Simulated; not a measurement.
# Ge6Mo6LuSi, PBE: a self-consistent calculation at fixed positions

Program: an electronic-structure code (development build), plane waves with its own PAW datasets. The cell is a crystal's, with a point defect. It was generated, and needn't be a real material.

## Input

Lengths are in Å, energies in eV and positions fractional. Keys for the starting density, mixing and convergence are left out.

```yaml
crystal:
  lattice:
    - [2.544317, 4.759103, 0.031956]
    - [-2.776677, 4.893257, -0.01922]
    - [0.079881, 0.011477, 8.40081]
  atoms:
    - { symbol: Ge, position: [0.97527, 0.006753, 0.164498] }
    - { symbol: Ge, position: [0.016401, 0.978823, 0.821736] }
    - { symbol: Ge, position: [0.325269, 0.339296, 0.007592] }
    - { symbol: Ge, position: [0.648924, 0.644076, 0.014378] }
    - { symbol: Mo, position: [0.510082, 0.49599, 0.24372] }
    - { symbol: Mo, position: [0.458237, 0.001317, 0.237289] }
    - { symbol: Mo, position: [0.006976, 0.479561, 0.258789] }
    - { symbol: Mo, position: [0.036579, 0.488358, 0.749597] }
    - { symbol: Mo, position: [0.460127, 0.030401, 0.740031] }
    - { symbol: Mo, position: [0.495575, 0.535963, 0.740296] }
    - { symbol: Lu, position: [0.990037, 0.017102, 0.478863] }
    - { symbol: Ge, position: [0.380083, 0.326901, 0.497279] }
    - { symbol: Ge, position: [0.629858, 0.681929, 0.492778] }
    - { symbol: Si, position: [0.789714, 0.943937, 0.010472] }
kpoints:
  mp_grid: { grid: [4, 4, 2], shift: [0.0, 0.5, 0.0] }
magnetization:
  spin_polarized: false
scf:
  occupations: { method: fermi_dirac }
  lower_state_search: "off"
hamiltonian:
  pseudopotentials: { kind: paw }
  xc: pbe
basis:
  ecutwfc: 420
```

## Result

- Free energy: -70867.4461 eV per cell, -5061.9604 eV per atom (its zero depends on the PAW datasets)
- Energy extrapolated to zero smearing: -70867.2810 eV per cell
- Valence electrons: 197
- k-points at the start of the run: 16
- Spin: not polarised

Electrons near each atom are the smooth valence density's integral over a sphere (radii in Å: Ge 1.40, Mo 1.40, Lu 1.40, Si 1.40). The spheres may overlap, only waves up to 11 Å⁻¹ are summed, and the values aren't ionic charges.

| Atom | Electrons |
|---|---|
| Ge 1 | 13.86 |
| Ge 2 | 13.47 |
| Ge 3 | 13.56 |
| Ge 4 | 13.65 |
| Mo 5 | 13.14 |
| Mo 6 | 13.17 |
| Mo 7 | 13.02 |
| Mo 8 | 12.96 |
| Mo 9 | 13.04 |
| Mo 10 | 12.98 |
| Lu 11 | 22.99 |
| Ge 12 | 13.42 |
| Ge 13 | 13.42 |
| Si 14 | 5.27 |

Long-wave Fourier components of the smooth valence density, as its integral over the cell times exp(-iG·r), in electrons:

| h k l | d, Å | Re | Im |
|---|---|---|---|
| 0 0 1 | 8.400 | -8.30 | -5.45 |
| 1 1 0 | 4.822 | 6.08 | -2.81 |
| 0 1 0 | 4.755 | 1.18 | -2.99 |
| 1 0 0 | 4.561 | -5.24 | -4.28 |
| 0 0 2 | 4.200 | -6.51 | -1.67 |
| 1 1 1 | 4.188 | -13.5 | 0.41 |
| 1 1 -1 | 4.176 | -7.92 | 3.96 |
| 0 1 -1 | 4.166 | -6.60 | 3.52 |
| 0 1 1 | 4.111 | -11.8 | 1.17 |
| 1 0 1 | 4.039 | 1.01 | -1.42 |
| 1 0 -1 | 3.978 | -11.1 | 0.71 |
| 0 1 -2 | 3.172 | 4.13 | -3.76 |
| 1 1 2 | 3.172 | 8.16 | 7.30 |
| 1 1 -2 | 3.162 | 7.68 | -0.93 |

This state isn't known to be the ground state.
